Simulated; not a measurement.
# Sr8Br8H8, r2SCAN: a self-consistent calculation at fixed positions

Program: an electronic-structure code (development build), plane waves with its own PAW datasets. The cell is a crystal's, with a point defect. It was generated, and needn't be a real material. It carries a charge of -2 e.

## Input

Lengths are in Å, energies in eV and positions fractional. Keys for the starting density, mixing and convergence are left out.

```yaml
crystal:
  lattice:
    - [8.277067, -0.058838, -0.032519]
    - [-0.058838, 8.488791, 0.006657]
    - [-0.027864, 0.005704, 7.103359]
  atoms:
    - { symbol: Sr, position: [0.009892, 0.238244, 0.129403] }
    - { symbol: Sr, position: [0.003872, 0.750822, 0.178705] }
    - { symbol: Sr, position: [0.489063, 0.248828, 0.148345] }
    - { symbol: Sr, position: [0.515729, 0.717095, 0.139502] }
    - { symbol: Sr, position: [0.282692, 0.991855, 0.891796] }
    - { symbol: Sr, position: [0.277183, 0.536783, 0.853956] }
    - { symbol: Sr, position: [0.766347, 0.992058, 0.812576] }
    - { symbol: Sr, position: [0.739495, 0.503349, 0.82222] }
    - { symbol: Br, position: [0.030086, 0.023588, 0.986282] }
    - { symbol: H, position: [0.98962, 0.492465, 0.988766] }
    - { symbol: H, position: [0.469658, 0.993894, 0.965594] }
    - { symbol: H, position: [0.500723, 0.483193, 0.990854] }
    - { symbol: H, position: [0.244093, 0.239251, 0.050415] }
    - { symbol: H, position: [0.291329, 0.737014, 0.014035] }
    - { symbol: H, position: [0.730394, 0.277954, 0.936169] }
    - { symbol: H, position: [0.74248, 0.736582, 0.019593] }
    - { symbol: Br, position: [0.015531, 0.184262, 0.682455] }
    - { symbol: Br, position: [0.939097, 0.753855, 0.709961] }
    - { symbol: Br, position: [0.514594, 0.256929, 0.694246] }
    - { symbol: Br, position: [0.487783, 0.765594, 0.710971] }
    - { symbol: H, position: [0.235263, 0.031277, 0.350966] }
    - { symbol: Br, position: [0.248884, 0.544053, 0.346719] }
    - { symbol: Br, position: [0.77007, 0.02873, 0.303767] }
    - { symbol: Br, position: [0.757013, 0.492964, 0.298679] }
kpoints:
  mp_grid: { grid: [2, 2, 3], shift: [0.5, 0.0, 0.5] }
magnetization:
  spin_polarized: false
scf:
  occupations: { method: fermi_dirac }
  lower_state_search: "off"
hamiltonian:
  pseudopotentials: { kind: paw }
  xc: r2scan
total_charge: -2
basis:
  ecutwfc: 500
```

## Result

- Free energy: -50911.1485 eV per cell, -2121.2979 eV per atom (its zero depends on the PAW datasets)
- Energy extrapolated to zero smearing: -50910.9984 eV per cell
- Valence electrons: 146
- k-points at the start of the run: 6
- Spin: not polarised

Electrons near each atom are the smooth valence density's integral over a sphere (radii in Å: Sr 1.40, Br 1.40, H 0.66). The spheres may overlap, only waves up to 11 Å⁻¹ are summed, and the values aren't ionic charges.

| Atom | Electrons |
|---|---|
| Sr 1 | 8.71 |
| Sr 2 | 8.15 |
| Sr 3 | 8.12 |
| Sr 4 | 8.27 |
| Sr 5 | 8.78 |
| Sr 6 | 8.23 |
| Sr 7 | 8.34 |
| Sr 8 | 8.21 |
| Br 9 | 7.32 |
| H 10 | 0.68 |
| H 11 | 0.80 |
| H 12 | 0.75 |
| H 13 | 0.74 |
| H 14 | 0.75 |
| H 15 | 0.70 |
| H 16 | 0.72 |
| Br 17 | 6.30 |
| Br 18 | 6.32 |
| Br 19 | 6.21 |
| Br 20 | 6.28 |
| H 21 | 0.57 |
| Br 22 | 6.19 |
| Br 23 | 6.21 |
| Br 24 | 6.21 |

Long-wave Fourier components of the smooth valence density, as the integral over the cell of the density times exp(-iG·r), in electrons:

| h k l | d, Å | Re | Im |
|---|---|---|---|
| 0 1 0 | 8.488 | 2.11 | 2.46 |
| 1 0 0 | 8.276 | 2.70 | 5.43 |
| 0 0 1 | 7.103 | 35.9 | 6.77 |
| 1 -1 0 | 5.968 | 9.55 | 3.36 |
| 1 1 0 | 5.885 | 11.0 | 0.71 |
| 0 1 1 | 5.452 | 3.98 | 6.39 |
| 0 1 -1 | 5.443 | 7.53 | -6.20 |
| 1 0 -1 | 5.411 | 1.16 | -2.01 |
| 1 0 1 | 5.369 | -0.12 | -8.85 |
| 1 -1 -1 | 4.584 | 4.20 | -4.12 |
| 1 -1 1 | 4.554 | 5.44 | -0.72 |
| 1 1 -1 | 4.542 | 0.19 | -8.39 |
| 1 1 1 | 4.521 | 6.75 | -7.48 |
| 0 2 0 | 4.244 | 0.28 | -12.4 |

This state isn't known to be the ground state.
